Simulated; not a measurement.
# K2F6RhNa, r2SCAN: a self-consistent calculation at fixed positions

Program: an electronic-structure code (development build), plane waves with its own PAW datasets. The cell is strained, with displaced atoms. It was generated, and needn't be a real material.

## Input

Lengths are in Å, energies in eV and positions fractional. Keys for the starting density, mixing and convergence are left out.

```yaml
crystal:
  lattice:
    - [0.000887, 4.113269, 4.09246]
    - [3.96885, -0.025089, 4.118436]
    - [3.955942, 4.126337, -0.012181]
  atoms:
    - { symbol: K, position: [0.266218, 0.253816, 0.219506] }
    - { symbol: K, position: [0.768995, 0.784574, 0.740801] }
    - { symbol: F, position: [0.780439, 0.221617, 0.217503] }
    - { symbol: F, position: [0.287528, 0.756884, 0.188621] }
    - { symbol: F, position: [0.255531, 0.785045, 0.767875] }
    - { symbol: F, position: [0.758889, 0.251069, 0.769881] }
    - { symbol: F, position: [0.245621, 0.272055, 0.752217] }
    - { symbol: F, position: [0.749336, 0.76855, 0.251356] }
    - { symbol: Rh, position: [0.028756, 0.037027, 0.961731] }
    - { symbol: Na, position: [0.506102, 0.483652, 0.529442] }
kpoints:
  mp_grid: { grid: [4, 4, 4], shift: [0.0, 0.5, 0.5] }
magnetization:
  spin_polarized: false
scf:
  occupations: { method: cold, width: 0.2449 }
  lower_state_search: "off"
hamiltonian:
  pseudopotentials: { kind: paw }
  xc: r2scan
basis:
  ecutwfc: 500
```

## Result

- Free energy: -15854.1448 eV per cell, -1585.4145 eV per atom (its zero depends on the PAW datasets)
- Energy extrapolated to zero smearing: -15854.1448 eV per cell
- Valence electrons: 86
- k-points at the start of the run: 32
- Spin: not polarised

Electrons near each atom are the smooth valence density's integral over a sphere (radii in Å: K 1.40, F 0.96, Rh 1.40, Na 1.40). The spheres may overlap, only waves up to 11 Å⁻¹ are summed, and the values aren't ionic charges.

| Atom | Electrons |
|---|---|
| K 1 | 7.84 |
| K 2 | 7.84 |
| F 3 | 6.88 |
| F 4 | 6.73 |
| F 5 | 6.88 |
| F 6 | 6.79 |
| F 7 | 6.82 |
| F 8 | 6.71 |
| Rh 9 | 17.57 |
| Na 10 | 8.87 |

Long-wave Fourier components of the smooth valence density, as its integral over the cell times exp(-iG·r), in electrons:

| h k l | d, Å | Re | Im |
|---|---|---|---|
| 0 1 0 | 4.720 | 9.51 | -4.00 |
| 0 0 1 | 4.699 | 11.8 | 5.16 |
| 1 1 1 | 4.682 | 8.82 | -1.48 |
| 1 0 0 | 4.681 | 5.74 | -2.04 |
| 1 0 1 | 4.132 | 20.0 | -1.64 |
| 1 1 0 | 4.111 | 19.0 | -4.19 |
| 0 1 1 | 3.962 | 20.3 | -1.29 |
| 0 1 -1 | 2.928 | 14.7 | -3.10 |
| 2 1 1 | 2.901 | 14.5 | -5.65 |
| 1 -1 0 | 2.864 | 15.9 | 3.50 |
| 1 2 1 | 2.858 | 15.6 | -3.21 |
| 1 1 2 | 2.856 | 16.7 | -3.04 |
| 1 0 -1 | 2.848 | 13.7 | -6.83 |
| 1 -1 1 | 2.490 | 1.74 | 4.44 |

This state isn't known to be the ground state.
